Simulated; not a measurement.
# Al4W4O16, PBE +U: a self-consistent calculation at fixed positions

Program: an electronic-structure code (development build), plane waves with its own PAW datasets. The cell is a slab in vacuum. It was generated, and needn't be a real material.

## Input

Lengths are in Å, energies in eV and positions fractional. Keys for the starting density, mixing and convergence are left out.

```yaml
crystal:
  lattice:
    - [4.651659, 0.0, 0.0]
    - [0.219516, -5.480021, 0.0]
    - [0.0, 0.0, 17.153209]
  atoms:
    - { symbol: Al, position: [0.523499, 0.502691, 0.161991] }
    - { symbol: Al, position: [0.559258, 0.933117, 0.445248] }
    - { symbol: Al, position: [0.463913, 0.759576, 0.022984] }
    - { symbol: Al, position: [0.510885, 0.264613, 0.304461] }
    - { symbol: W, position: [0.997499, 0.269007, 0.026279] }
    - { symbol: W, position: [0.07969, 0.702828, 0.304857] }
    - { symbol: W, position: [0.030022, 0.999848, 0.165983] }
    - { symbol: W, position: [0.050557, 0.464588, 0.440807] }
    - { symbol: O, position: [0.765948, 0.231685, 0.203324] }
    - { symbol: O, position: [0.742873, 0.640328, 0.487986] }
    - { symbol: O, position: [0.325958, 0.806366, 0.11711] }
    - { symbol: O, position: [0.302894, 0.213066, 0.396144] }
    - { symbol: O, position: [0.358227, 0.494722, 0.263243] }
    - { symbol: O, position: [0.362122, 0.958698, 0.557005] }
    - { symbol: O, position: [0.693631, 0.494205, 0.06153] }
    - { symbol: O, position: [0.724, 0.958424, 0.349805] }
    - { symbol: O, position: [0.229526, 0.32207, 0.127412] }
    - { symbol: O, position: [0.292927, 0.742283, 0.407215] }
    - { symbol: O, position: [0.803252, 0.979666, 0.064915] }
    - { symbol: O, position: [0.800035, 0.427203, 0.35383] }
    - { symbol: O, position: [0.834506, 0.717308, 0.20286] }
    - { symbol: O, position: [0.902862, 0.208659, 0.489675] }
    - { symbol: O, position: [0.229398, 0.997512, 0.270721] }
    - { symbol: O, position: [0.248228, 0.450675, 0.543213] }
kpoints:
  mp_grid: { grid: [4, 4, 1], shift: [0.0, 0.0, 0.0] }
magnetization:
  spin_polarized: false
scf:
  occupations: { method: fermi_dirac }
  lower_state_search: "off"
hamiltonian:
  pseudopotentials: { kind: paw }
  xc: pbe
  hubbard:
    projectors: all-electron-ortho-atomic
    sites: [{ species: W, l: d, u_eff: 0.92 }]
basis:
  ecutwfc: 420
```

## Result

- Free energy: -52759.3235 eV per cell, -2198.3051 eV per atom (its zero depends on the PAW datasets)
- Energy extrapolated to zero smearing: -52759.0479 eV per cell
- Valence electrons: 164
- k-points at the start of the run: 10
- Spin: not polarised

Electrons near each atom are the smooth valence density's integral over a sphere (radii in Å: Al 1.40, W 1.40, O 0.95). The spheres may overlap, only waves up to 11 Å⁻¹ are summed, and the values aren't ionic charges.

| Atom | Electrons |
|---|---|
| Al 1 | 3.53 |
| Al 2 | 3.29 |
| Al 3 | 2.81 |
| Al 4 | 4.30 |
| W 5 | 12.48 |
| W 6 | 13.07 |
| W 7 | 13.30 |
| W 8 | 13.75 |
| O 9 | 5.83 |
| O 10 | 5.68 |
| O 11 | 5.89 |
| O 12 | 5.82 |
| O 13 | 6.04 |
| O 14 | 5.19 |
| O 15 | 5.81 |
| O 16 | 5.72 |
| O 17 | 5.76 |
| O 18 | 5.81 |
| O 19 | 5.73 |
| O 20 | 5.81 |
| O 21 | 5.79 |
| O 22 | 5.62 |
| O 23 | 5.81 |
| O 24 | 5.34 |

Eigenvalues of the Hubbard occupation matrices (for one spin):

- W 5 5d: 0.25 0.28 0.33 0.63 0.65
- W 6 5d: 0.30 0.31 0.36 0.37 0.66
- W 7 5d: 0.33 0.34 0.36 0.38 0.55
- W 8 5d: 0.35 0.36 0.39 0.40 0.42

Long-wave Fourier components of the smooth valence density, as its integral over the cell times exp(-iG·r), in electrons:

| h k l | d, Å | Re | Im |
|---|---|---|---|
| 0 0 1 | 17.153 | -14.8 | -87.7 |
| 0 0 2 | 8.577 | 15.3 | -5.51 |
| 0 0 3 | 5.718 | -8.08 | -20.3 |
| 0 1 0 | 5.480 | -6.01 | -3.78 |
| 0 1 1 | 5.220 | 18.3 | -8.69 |
| 0 1 -1 | 5.220 | 8.63 | -6.85 |
| 1 0 0 | 4.648 | 30.5 | -9.69 |
| 0 1 2 | 4.618 | -16.8 | -28.8 |
| 0 1 -2 | 4.618 | -6.05 | -1.41 |
| 1 0 1 | 4.486 | -0.37 | -7.11 |
| 1 0 -1 | 4.486 | 7.32 | 29.7 |
| 0 0 4 | 4.288 | 4.77 | -9.35 |
| 1 0 2 | 4.086 | 5.23 | 4.19 |
| 1 0 -2 | 4.086 | 2.85 | 4.02 |

This state isn't known to be the ground state.
